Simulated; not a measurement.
# Ba4Si2Ga2N2, PBE: a self-consistent calculation at fixed positions

Program: an electronic-structure code (development build), plane waves with its own PAW datasets. The cell is a known structure type with other elements put in, then strained and with its atoms displaced. It was generated, and needn't be a real material.

## Input

Lengths are in Å, energies in eV and positions fractional. Keys for the starting density, mixing and convergence are left out.

```yaml
crystal:
  lattice:
    - [7.094771, 0.065395, 0.026484]
    - [0.037979, 4.184454, 0.0238]
    - [-2.91606, 0.022649, 8.842231]
  atoms:
    - { symbol: Ba, position: [0.798646, 0.259344, 0.033723] }
    - { symbol: Ba, position: [0.199621, 0.743415, 0.971982] }
    - { symbol: Ba, position: [0.822019, 0.253237, 0.611117] }
    - { symbol: Ba, position: [0.185737, 0.742941, 0.384618] }
    - { symbol: Si, position: [0.325903, 0.251542, 0.692546] }
    - { symbol: Si, position: [0.663706, 0.758333, 0.293106] }
    - { symbol: Ga, position: [0.457519, 0.236349, 0.246377] }
    - { symbol: Ga, position: [0.536907, 0.745031, 0.748994] }
    - { symbol: "N", position: [0.185713, 0.256561, 0.176123] }
    - { symbol: "N", position: [0.812274, 0.76132, 0.821936] }
kpoints:
  mp_grid: { grid: [3, 4, 2], shift: [0.5, 0.0, 0.5] }
magnetization:
  spin_polarized: false
scf:
  occupations: { method: fermi_dirac, width: 0.0188 }
hamiltonian:
  pseudopotentials: { kind: paw }
  xc: pbe
basis:
  ecutwfc: 420
```

## Result

- Free energy: -33408.7484 eV per cell, -3340.8748 eV per atom (its zero depends on the PAW datasets)
- Energy extrapolated to zero smearing: -33408.7484 eV per cell
- Valence electrons: 84
- k-points at the start of the run: 12
- Spin: not polarised

Electrons near each atom are the smooth valence density's integral over a sphere (radii in Å: Ba 1.40, Si 1.40, Ga 1.40, N 1.02). The spheres may overlap, only waves up to 11 Å⁻¹ are summed, and the values aren't ionic charges.

| Atom | Electrons |
|---|---|
| Ba 1 | 7.41 |
| Ba 2 | 7.41 |
| Ba 3 | 7.37 |
| Ba 4 | 7.39 |
| Si 5 | 3.18 |
| Si 6 | 3.20 |
| Ga 7 | 12.49 |
| Ga 8 | 12.40 |
| N 9 | 4.80 |
| N 10 | 4.76 |

Long-wave Fourier components of the smooth valence density, as its integral over the cell times exp(-iG·r), in electrons:

| h k l | d, Å | Re | Im |
|---|---|---|---|
| 0 0 1 | 8.853 | 6.19 | -0.54 |
| 1 0 0 | 6.745 | -11.4 | -0.62 |
| 1 0 -1 | 6.406 | 16.9 | -0.04 |
| 1 0 1 | 4.708 | -11.6 | 0.20 |
| 0 0 2 | 4.426 | -18.2 | -1.37 |
| 1 0 -2 | 4.374 | 18.9 | -0.07 |
| 0 1 0 | 4.184 | -0.11 | 0.03 |
| 0 1 1 | 3.799 | -19.6 | -0.84 |
| 0 1 -1 | 3.766 | 19.2 | 0.74 |
| 1 1 0 | 3.589 | 0.94 | -0.16 |
| 2 0 -1 | 3.537 | -2.51 | -0.88 |
| 1 -1 0 | 3.522 | -2.33 | 0.66 |
| 1 1 -1 | 3.522 | -16.6 | -0.91 |
| 1 -1 -1 | 3.484 | 16.7 | -1.76 |

This state isn't known to be the ground state.
